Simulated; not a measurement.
# Bi2IO4Lu, HSE06: a self-consistent calculation at fixed positions

Program: an electronic-structure code (development build), plane waves with its own PAW datasets. The cell is strained, with displaced atoms. It was generated, and needn't be a real material.

## Input

Lengths are in Å, energies in eV and positions fractional. Keys for the starting density, mixing and convergence are left out.

```yaml
crystal:
  lattice:
    - [3.966721, -0.069988, 0.107258]
    - [-0.069988, 4.012542, -0.087988]
    - [0.264427, -0.216918, 9.426447]
  atoms:
    - { symbol: Bi, position: [0.49331, 0.505075, 0.741734] }
    - { symbol: Bi, position: [0.493875, 0.49485, 0.257874] }
    - { symbol: I, position: [0.994681, 9.0e-06, 0.497614] }
    - { symbol: O, position: [0.503821, 0.010639, 0.856267] }
    - { symbol: O, position: [0.994096, 0.499895, 0.862102] }
    - { symbol: O, position: [0.500231, 0.998077, 0.143279] }
    - { symbol: O, position: [0.000625, 0.502445, 0.144213] }
    - { symbol: Lu, position: [0.019593, 0.007671, 0.996395] }
kpoints:
  mp_grid: { grid: [3, 3, 1], shift: [0, 0, 0] }
magnetization:
  spin_polarized: false
scf:
  occupations: { method: fermi_dirac }
hamiltonian:
  pseudopotentials: { kind: paw }
  xc: hse06
total_charge: -2
basis:
  ecutwfc: 420
```

## Result

The hybrid ran on the mesh above. Its free energy and density were then corrected to a 5×5×2 mesh, by adding the change that a PBE run showed between the two meshes.

- Free energy: -49298.6344 eV per cell, -6162.3293 eV per atom (its zero depends on the PAW datasets)
- Valence electrons: 98
- k-points at the start of the run: 5
- Spin: not polarised

Electrons near each atom are the smooth valence density's integral over a sphere (radii in Å: Bi 1.40, I 1.40, O 0.95, Lu 1.40). The spheres may overlap, only waves up to 11 Å⁻¹ are summed, and the values aren't ionic charges.

| Atom | Electrons |
|---|---|
| Bi 1 | 12.91 |
| Bi 2 | 12.91 |
| I 3 | 15.27 |
| O 4 | 5.75 |
| O 5 | 5.74 |
| O 6 | 5.73 |
| O 7 | 5.74 |
| Lu 8 | 22.88 |

Long-wave Fourier components of the smooth valence density, as its integral over the cell times exp(-iG·r), in electrons:

| h k l | d, Å | Re | Im |
|---|---|---|---|
| 0 0 1 | 9.409 | 21.0 | 0.16 |
| 0 0 2 | 4.705 | 7.65 | 1.36 |
| 0 1 0 | 4.008 | 11.9 | -1.16 |
| 1 0 0 | 3.961 | 11.8 | -2.50 |
| 0 1 -1 | 3.746 | 8.29 | -1.41 |
| 1 0 1 | 3.723 | 8.03 | -2.39 |
| 0 1 1 | 3.631 | 7.86 | -0.68 |
| 1 0 -1 | 3.582 | 8.33 | -2.57 |
| 0 0 3 | 3.136 | -7.03 | 1.19 |
| 0 1 -2 | 3.119 | 43.4 | -1.86 |
| 1 0 2 | 3.114 | 44.1 | -0.01 |
| 0 1 2 | 2.987 | 43.0 | 0.24 |
| 1 0 -2 | 2.952 | 42.7 | -2.36 |
| 1 -1 0 | 2.865 | 23.7 | -0.66 |

This state isn't known to be the ground state.
